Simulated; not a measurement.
# H2YCuO8, a composed functional: a self-consistent calculation at fixed positions

Program: an electronic-structure code (development build), plane waves with its own PAW datasets. The cell is a known structure type with other elements put in, then strained and with its atoms displaced. It was generated, and needn't be a real material.

## Input

Lengths are in Å, energies in eV and positions fractional. Keys for the starting density, mixing and convergence are left out.

```yaml
crystal:
  lattice:
    - [5.629598, -0.111647, 0.043962]
    - [-2.229611, 5.671418, 0.036714]
    - [-0.161972, -2.111865, 4.109566]
  atoms:
    - { symbol: H, position: [0.042659, 0.631513, 0.406213] }
    - { symbol: H, position: [0.368826, 0.571084, 0.881798] }
    - { symbol: "Y", position: [0.75576, 0.085052, 0.702646] }
    - { symbol: Cu, position: [0.188788, 0.087496, 0.121089] }
    - { symbol: O, position: [0.921977, 0.8437, 0.597341] }
    - { symbol: O, position: [0.817355, 0.381229, 0.090791] }
    - { symbol: O, position: [0.406383, 0.796931, 0.67177] }
    - { symbol: O, position: [0.277524, 0.418495, 0.096155] }
    - { symbol: O, position: [0.012414, 0.389441, 0.589159] }
    - { symbol: O, position: [0.230936, 0.831736, 0.212624] }
    - { symbol: O, position: [0.48528, 0.354443, 0.654181] }
    - { symbol: O, position: [0.6989, 0.846016, 0.088947] }
kpoints:
  mp_grid: { grid: [4, 4, 4], shift: [0.0, 0.0, 0.0] }
magnetization:
  spin_polarized: false
scf:
  occupations: { method: gaussian, width: 0.1147 }
  lower_state_search: "off"
hamiltonian:
  pseudopotentials: { kind: paw }
  xc: { exchange: slater, correlation: vwn5 }
basis:
  ecutwfc: 420
```

## Result

- Free energy: -14748.4001 eV per cell, -1229.0333 eV per atom (its zero depends on the PAW datasets)
- Energy extrapolated to zero smearing: -14748.3427 eV per cell
- Valence electrons: 80
- k-points at the start of the run: 36
- Spin: not polarised

Electrons near each atom are the smooth valence density's integral over a sphere (radii in Å: H 0.66, Y 1.40, Cu 1.40, O 0.95). The spheres may overlap, only waves up to 11 Å⁻¹ are summed, and the values aren't ionic charges.

| Atom | Electrons |
|---|---|
| H 1 | 0.36 |
| H 2 | 0.36 |
| Y 3 | 9.92 |
| Cu 4 | 18.51 |
| O 5 | 5.44 |
| O 6 | 5.46 |
| O 7 | 5.33 |
| O 8 | 5.27 |
| O 9 | 5.29 |
| O 10 | 5.27 |
| O 11 | 5.17 |
| O 12 | 5.21 |

Long-wave Fourier components of the smooth valence density, as its integral over the cell times exp(-iG·r), in electrons:

| h k l | d, Å | Re | Im |
|---|---|---|---|
| 1 0 0 | 5.085 | 7.41 | -10.1 |
| 0 1 0 | 5.028 | 14.3 | -7.30 |
| 1 -1 0 | 4.732 | 7.11 | 0.94 |
| 0 1 -1 | 4.266 | 7.08 | -1.62 |
| 0 0 1 | 4.131 | 9.65 | -3.12 |
| 1 0 -1 | 3.593 | 17.0 | -2.79 |
| 1 -1 1 | 3.539 | -2.13 | -12.2 |
| 1 1 -1 | 3.052 | 11.5 | -17.5 |
| 1 1 0 | 2.991 | 0.93 | -8.45 |
| 1 0 1 | 2.923 | -14.1 | -15.3 |
| 1 -2 1 | 2.866 | 7.34 | -11.5 |
| 1 -1 -1 | 2.810 | 18.9 | 3.45 |
| 2 -1 0 | 2.805 | -9.71 | -13.8 |
| 1 -2 0 | 2.776 | 13.2 | -0.53 |

This state isn't known to be the ground state.
